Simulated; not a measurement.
# PbDyPd, PBE: a self-consistent calculation at fixed positions

Program: an electronic-structure code (development build), plane waves with its own PAW datasets. The cell is a known structure type with other elements put in, at an estimated volume. It was generated, and needn't be a real material.

## Input

Lengths are in Å, energies in eV and positions fractional. Keys for the starting density, mixing and convergence are left out.

```yaml
crystal:
  lattice:
    - [0.0, 3.300155, 3.300155]
    - [3.300155, 0.0, 3.300155]
    - [3.300155, 3.300155, 0.0]
  atoms:
    - { symbol: Pb, position: [0.0, 0.0, 0.0] }
    - { symbol: Dy, position: [0.5, 0.5, 0.5] }
    - { symbol: Pd, position: [0.25, 0.25, 0.25] }
kpoints:
  mp_grid: { grid: [5, 5, 5], shift: [0.0, 0.0, 0.0] }
magnetization:
  spin_polarized: false
scf:
  occupations: { method: methfessel_paxton, width: 0.1248 }
  lower_state_search: "off"
hamiltonian:
  pseudopotentials: { kind: paw }
  xc: pbe
basis:
  ecutwfc: 420
```

## Result

- Free energy: -29482.2917 eV per cell, -9827.4306 eV per atom (its zero depends on the PAW datasets)
- Energy extrapolated to zero smearing: -29482.2807 eV per cell
- Valence electrons: 52
- k-points at the start of the run: 10
- Spin: not polarised

Electrons near each atom are the smooth valence density's integral over a sphere (radii in Å: Pb 1.40, Dy 1.40, Pd 1.40). The spheres may overlap, only waves up to 11 Å⁻¹ are summed, and the values aren't ionic charges.

| Atom | Electrons |
|---|---|
| Pb 1 | 12.17 |
| Dy 2 | 17.97 |
| Pd 3 | 17.43 |

Long-wave Fourier components of the smooth valence density, as the integral over the cell of the density times exp(-iG·r), in electrons:

| h k l | d, Å | Re | Im |
|---|---|---|---|
| 0 0 1 | 3.811 | -5.38 | -13.7 |
| 0 1 0 | 3.811 | -5.38 | -13.7 |
| 1 0 0 | 3.811 | -5.38 | -13.7 |
| 1 1 1 | 3.811 | -5.38 | 13.7 |
| 0 1 1 | 3.300 | 9.19 | 0.00 |
| 1 0 1 | 3.300 | 9.19 | 0.00 |
| 1 1 0 | 3.300 | 9.19 | 0.00 |
| 0 1 -1 | 2.334 | 24.8 | 0.00 |
| 1 0 -1 | 2.334 | 24.8 | 0.00 |
| 1 1 2 | 2.334 | 24.8 | 0.00 |
| 1 2 1 | 2.334 | 24.8 | 0.00 |
| 1 -1 0 | 2.334 | 24.8 | 0.00 |
| 2 1 1 | 2.334 | 24.8 | 0.00 |
| 0 1 2 | 1.990 | -4.44 | 7.26 |

A later search on this cell and these settings reached a state 1.8 meV per atom lower, so the state above isn't the ground state. Spin polarisation was switched off, and a magnetic state may lie much lower.
